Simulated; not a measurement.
# Rb2O6N2, PBE: a self-consistent calculation at fixed positions

Program: an electronic-structure code (development build), plane waves with its own PAW datasets. The cell is a slab in vacuum. It was generated, and needn't be a real material.

## Input

Lengths are in Å, energies in eV and positions fractional. Keys for the starting density, mixing and convergence are left out.

```yaml
crystal:
  lattice:
    - [5.623269, 0.0, 0.0]
    - [0.029231, -4.731309, 0.0]
    - [0.0, 0.0, 14.771177]
  atoms:
    - { symbol: Rb, position: [0.005163, 0.605233, 0.264273] }
    - { symbol: Rb, position: [0.507676, 0.404937, 0.08948] }
    - { symbol: O, position: [0.006185, 0.254529, 0.088221] }
    - { symbol: O, position: [0.516452, 0.733774, 0.260849] }
    - { symbol: O, position: [0.194651, 0.870876, 0.084462] }
    - { symbol: O, position: [0.814487, 0.870561, 0.085361] }
    - { symbol: O, position: [0.685108, 0.136584, 0.262529] }
    - { symbol: O, position: [0.30802, 0.149949, 0.261686] }
    - { symbol: "N", position: [0.017476, 0.012748, 0.08641] }
    - { symbol: "N", position: [0.498905, 0.02268, 0.266729] }
kpoints:
  mp_grid: { grid: [3, 4, 1], shift: [0.5, 0.5, 0.0] }
magnetization:
  spin_polarized: false
scf:
  occupations: { method: fermi_dirac }
  lower_state_search: "off"
hamiltonian:
  pseudopotentials: { kind: paw }
  xc: pbe
basis:
  ecutwfc: 420
```

## Result

- Free energy: -10700.8222 eV per cell, -1070.0822 eV per atom (its zero depends on the PAW datasets)
- Energy extrapolated to zero smearing: -10700.8222 eV per cell
- Valence electrons: 64
- k-points at the start of the run: 6
- Spin: not polarised

Electrons near each atom are the smooth valence density's integral over a sphere (radii in Å: Rb 1.40, O 0.95, N 1.02). The spheres may overlap, only waves up to 11 Å⁻¹ are summed, and the values aren't ionic charges.

| Atom | Electrons |
|---|---|
| Rb 1 | 7.47 |
| Rb 2 | 7.47 |
| O 3 | 6.25 |
| O 4 | 5.77 |
| O 5 | 6.12 |
| O 6 | 5.86 |
| O 7 | 6.14 |
| O 8 | 6.03 |
| N 9 | 7.19 |
| N 10 | 6.77 |

Long-wave Fourier components of the smooth valence density, as its integral over the cell times exp(-iG·r), in electrons:

| h k l | d, Å | Re | Im |
|---|---|---|---|
| 0 0 1 | 14.771 | 24.2 | -47.6 |
| 0 0 2 | 7.386 | -15.5 | -21.4 |
| 1 0 0 | 5.623 | -0.16 | -0.15 |
| 1 0 1 | 5.255 | 6.58 | 3.20 |
| 1 0 -1 | 5.255 | 6.48 | -3.95 |
| 0 0 3 | 4.924 | 4.79 | -0.78 |
| 0 1 0 | 4.731 | 10.8 | -0.96 |
| 0 1 1 | 4.506 | 4.14 | -8.69 |
| 0 1 -1 | 4.506 | 5.25 | 6.80 |
| 1 0 2 | 4.474 | 9.88 | -7.46 |
| 1 0 -2 | 4.474 | 10.6 | 6.57 |
| 0 1 2 | 3.984 | -2.91 | -4.39 |
| 0 1 -2 | 3.984 | -0.67 | 3.90 |
| 1 0 3 | 3.704 | -2.25 | -13.3 |

This state isn't known to be the ground state.
